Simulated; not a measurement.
# Gd2, r2SCAN: a self-consistent calculation at fixed positions

Program: an electronic-structure code (development build), plane waves with its own PAW datasets. The cell matches entry 9010991 of the Crystallography Open Database, at 0.983 times its volume per atom.

## Input

Lengths are in Å, energies in eV and positions fractional. Keys for the starting density, mixing and convergence are left out.

```yaml
crystal:
  lattice:
    - [3.61508372, 0.0, 0.0]
    - [-1.80754186, 3.13075596, 0.0]
    - [0.0, 0.0, 5.74933529]
  atoms:
    - { symbol: Gd, position: [0.33333, 0.66667, 0.25] }
    - { symbol: Gd, position: [0.66666, 0.33333, 0.75] }
kpoints:
  mp_grid: { grid: [6, 6, 3], shift: [0.0, 0.0, 0.0] }
magnetization:
  spin_polarized: false
scf:
  occupations: { method: gaussian, width: 0.1445 }
hamiltonian:
  pseudopotentials: { kind: paw }
  xc: r2scan
basis:
  ecutwfc: 500
```

## Result

- Free energy: -18676.3892 eV per cell, -9338.1946 eV per atom (its zero depends on the PAW datasets)
- Energy extrapolated to zero smearing: -18676.3702 eV per cell
- Valence electrons: 36
- k-points at the start of the run: 56 (the crystal's symmetry wasn't imposed)
- Spin: not polarised

Electrons near each atom are the smooth valence density's integral over a sphere (radii in Å: Gd 1.40). The spheres may overlap, only waves up to 11 Å⁻¹ are summed, and the values aren't ionic charges.

| Atom | Electrons |
|---|---|
| Gd 1 | 15.89 |
| Gd 2 | 15.89 |

Long-wave Fourier components of the smooth valence density, as its integral over the cell times exp(-iG·r), in electrons:

| h k l | d, Å | Re | Im |
|---|---|---|---|
| 0 1 0 | 3.131 | -10.8 | 0.00 |
| 1 0 0 | 3.131 | -10.8 | 0.00 |
| 1 -1 0 | 3.131 | -10.8 | 0.00 |
| 0 0 2 | 2.875 | -20.2 | 0.00 |
| 0 1 1 | 2.749 | 16.9 | 0.00 |
| 0 1 -1 | 2.749 | -16.9 | 0.00 |
| 1 0 1 | 2.749 | -16.9 | 0.00 |
| 1 0 -1 | 2.749 | 16.9 | 0.00 |
| 1 -1 1 | 2.749 | 16.9 | 0.00 |
| 1 -1 -1 | 2.749 | -16.9 | 0.00 |
| 0 1 2 | 2.118 | 7.34 | 0.00 |
| 0 1 -2 | 2.118 | 7.34 | 0.00 |
| 1 0 2 | 2.118 | 7.34 | 0.00 |
| 1 0 -2 | 2.118 | 7.34 | 0.00 |

This state isn't known to be the ground state.
